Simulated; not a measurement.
# KF6RhRb2, r2SCAN: a self-consistent calculation at fixed positions

Program: an electronic-structure code (development build), plane waves with its own PAW datasets. The cell is disordered. It was generated, and needn't be a real material.

## Input

Lengths are in Å, energies in eV and positions fractional. Keys for the starting density, mixing and convergence are left out.

```yaml
crystal:
  lattice:
    - [4.952107, -1.133228, -0.00707]
    - [-0.213614, 6.432196, -0.221483]
    - [-0.484008, 0.679162, 5.702048]
  atoms:
    - { symbol: K, position: [0.698218, 0.222639, 0.828247] }
    - { symbol: F, position: [0.110319, 0.080173, 0.763603] }
    - { symbol: F, position: [0.531308, 0.21612, 0.391422] }
    - { symbol: F, position: [0.594305, 0.409027, 0.177833] }
    - { symbol: F, position: [0.185157, 0.458837, 0.807457] }
    - { symbol: F, position: [0.242308, 0.816875, 0.418277] }
    - { symbol: F, position: [0.264573, 0.262147, 0.981711] }
    - { symbol: Rh, position: [0.259891, 0.795398, 0.878158] }
    - { symbol: Rb, position: [0.731844, 0.828534, 0.298079] }
    - { symbol: Rb, position: [0.106568, 0.39594, 0.352578] }
kpoints:
  mp_grid: { grid: [4, 3, 3], shift: [0.0, 0.0, 0.5] }
magnetization:
  spin_polarized: false
scf:
  occupations: { method: fermi_dirac, width: 0.0621 }
  lower_state_search: "off"
hamiltonian:
  pseudopotentials: { kind: paw }
  xc: r2scan
basis:
  ecutwfc: 500
```

## Result

- Free energy: -19365.2762 eV per cell, -1936.5276 eV per atom (its zero depends on the PAW datasets)
- Energy extrapolated to zero smearing: -19365.2040 eV per cell
- Valence electrons: 86
- k-points at the start of the run: 19
- Spin: not polarised

Electrons near each atom are the smooth valence density's integral over a sphere (radii in Å: K 1.40, F 0.96, Rh 1.40, Rb 1.40). The spheres may overlap, only waves up to 11 Å⁻¹ are summed, and the values aren't ionic charges.

| Atom | Electrons |
|---|---|
| K 1 | 7.90 |
| F 2 | 6.67 |
| F 3 | 6.64 |
| F 4 | 6.66 |
| F 5 | 6.67 |
| F 6 | 6.66 |
| F 7 | 6.67 |
| Rh 8 | 15.75 |
| Rb 9 | 7.49 |
| Rb 10 | 7.52 |

Long-wave Fourier components of the smooth valence density, as its integral over the cell times exp(-iG·r), in electrons:

| h k l | d, Å | Re | Im |
|---|---|---|---|
| 0 1 0 | 6.215 | 0.71 | -6.64 |
| 0 0 1 | 5.717 | 9.10 | 4.51 |
| 1 0 0 | 4.892 | -3.19 | -23.2 |
| 1 -1 0 | 4.412 | -10.4 | -4.32 |
| 0 1 1 | 4.341 | -2.52 | 5.21 |
| 0 1 -1 | 4.086 | -2.65 | -8.92 |
| 1 0 -1 | 3.896 | -17.6 | -18.1 |
| 1 -1 -1 | 3.726 | 6.33 | 8.67 |
| 1 0 1 | 3.561 | 15.0 | 1.99 |
| 1 1 0 | 3.450 | 10.6 | 4.21 |
| 1 -1 1 | 3.299 | -2.79 | -7.80 |
| 0 2 0 | 3.107 | -19.6 | 17.9 |
| 1 1 -1 | 2.994 | -0.50 | -11.4 |
| 1 -2 0 | 2.979 | 2.12 | 6.01 |

This state isn't known to be the ground state.
